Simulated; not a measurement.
# LiPtGe2, a composed functional: a self-consistent calculation at fixed positions

Program: an electronic-structure code (development build), plane waves with its own PAW datasets. The cell is a known structure type with other elements put in, then strained and with its atoms displaced. It was generated, and needn't be a real material.

## Input

Lengths are in Å, energies in eV and positions fractional. Keys for the starting density, mixing and convergence are left out.

```yaml
crystal:
  lattice:
    - [0.062549, 3.142397, 2.959119]
    - [3.083585, 0.096556, 2.925112]
    - [3.096783, 3.121587, 0.083359]
  atoms:
    - { symbol: Li, position: [0.978849, 0.998115, 0.007623] }
    - { symbol: Pt, position: [0.496436, 0.511182, 0.497742] }
    - { symbol: Ge, position: [0.246489, 0.244819, 0.240571] }
    - { symbol: Ge, position: [0.764611, 0.749587, 0.733816] }
kpoints:
  mp_grid: { grid: [3, 3, 3], shift: [0, 0, 0] }
magnetization:
  spin_polarized: false
scf:
  occupations: { method: fermi_dirac }
hamiltonian:
  pseudopotentials: { kind: paw }
  xc:
    exchange: pbe
    correlation: pbe
    exx: { coeff: 0.275, omega: 0.336 }
basis:
  ecutwfc: 420
```

## Result

The hybrid ran on the mesh above. Its free energy and density were then corrected to a 5×5×5 mesh, by adding the change that a PBE run showed between the two meshes.

- Free energy: -21323.0933 eV per cell, -5330.7733 eV per atom (its zero depends on the PAW datasets)
- Valence electrons: 49
- k-points at the start of the run: 14
- Spin: not polarised

Electrons near each atom are the smooth valence density's integral over a sphere (radii in Å: Li 1.40, Pt 1.40, Ge 1.40). The spheres may overlap, only waves up to 11 Å⁻¹ are summed, and the values aren't ionic charges.

| Atom | Electrons |
|---|---|
| Li 1 | 3.23 |
| Pt 2 | 17.37 |
| Ge 3 | 13.18 |
| Ge 4 | 13.16 |

Long-wave Fourier components of the smooth valence density, as its integral over the cell times exp(-iG·r), in electrons:

| h k l | d, Å | Re | Im |
|---|---|---|---|
| 1 1 1 | 3.570 | -11.5 | 0.56 |
| 1 0 0 | 3.475 | -9.12 | -0.04 |
| 0 0 1 | 3.438 | -10.6 | -0.31 |
| 0 1 0 | 3.422 | -9.83 | 0.89 |
| 1 0 1 | 3.081 | -6.56 | -0.32 |
| 0 1 1 | 3.058 | -6.51 | -2.60 |
| 1 1 0 | 2.898 | -6.62 | 0.10 |
| 1 1 2 | 2.197 | 24.5 | 2.16 |
| 2 1 1 | 2.154 | 24.0 | 0.70 |
| 1 -1 0 | 2.145 | 23.9 | 0.05 |
| 1 2 1 | 2.120 | 23.6 | 0.65 |
| 1 0 -1 | 2.087 | 23.2 | -1.39 |
| 0 1 -1 | 2.071 | 23.1 | -1.42 |
| 2 1 2 | 1.882 | -3.00 | 0.37 |

This state isn't known to be the ground state.
